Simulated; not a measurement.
# YPt2Sn, PBE: a self-consistent calculation at fixed positions

Program: an electronic-structure code (development build), plane waves with its own PAW datasets. The cell is a known structure type with other elements put in, then strained and with its atoms displaced. It was generated, and needn't be a real material.

## Input

Lengths are in Å, energies in eV and positions fractional. Keys for the starting density, mixing and convergence are left out.

```yaml
crystal:
  lattice:
    - [-0.113354, 3.518552, 3.464637]
    - [3.326663, -0.008054, 3.359336]
    - [3.305045, 3.391634, 0.013564]
  atoms:
    - { symbol: "Y", position: [0.513082, 0.510557, 0.47636] }
    - { symbol: Pt, position: [0.247386, 0.268031, 0.255475] }
    - { symbol: Pt, position: [0.724257, 0.752504, 0.757819] }
    - { symbol: Sn, position: [0.989708, 0.98504, 0.017331] }
kpoints:
  mp_grid: { grid: [5, 5, 5], shift: [0.0, 0.0, 0.0] }
magnetization:
  spin_polarized: false
scf:
  occupations: { method: cold, width: 0.0164 }
  lower_state_search: "off"
hamiltonian:
  pseudopotentials: { kind: paw }
  xc: pbe
basis:
  ecutwfc: 420
```

## Result

- Free energy: -34922.2864 eV per cell, -8730.5716 eV per atom (its zero depends on the PAW datasets)
- Energy extrapolated to zero smearing: -34922.2864 eV per cell
- Valence electrons: 61
- k-points at the start of the run: 63
- Spin: not polarised

Electrons near each atom are the smooth valence density's integral over a sphere (radii in Å: Y 1.40, Pt 1.40, Sn 1.40). The spheres may overlap, only waves up to 11 Å⁻¹ are summed, and the values aren't ionic charges.

| Atom | Electrons |
|---|---|
| Y 1 | 9.02 |
| Pt 2 | 16.99 |
| Pt 3 | 17.00 |
| Sn 4 | 12.24 |

Long-wave Fourier components of the smooth valence density, as its integral over the cell times exp(-iG·r), in electrons:

| h k l | d, Å | Re | Im |
|---|---|---|---|
| 1 0 0 | 4.072 | 1.07 | 1.06 |
| 0 1 0 | 3.909 | 1.71 | 1.45 |
| 1 1 1 | 3.895 | 6.05 | 0.43 |
| 0 0 1 | 3.877 | 3.25 | -2.08 |
| 1 0 1 | 3.456 | -9.27 | -1.16 |
| 1 1 0 | 3.403 | -9.25 | -0.07 |
| 0 1 1 | 3.370 | -9.06 | 2.94 |
| 2 1 1 | 2.467 | 27.9 | 1.67 |
| 1 -1 0 | 2.461 | 28.0 | 2.43 |
| 1 0 -1 | 2.426 | 27.3 | 2.48 |
| 0 1 -1 | 2.385 | 26.8 | 0.10 |
| 1 1 2 | 2.367 | 26.6 | -0.80 |
| 1 2 1 | 2.364 | 26.3 | -0.68 |
| 2 0 1 | 2.124 | 4.39 | 0.42 |

This state isn't known to be the ground state.
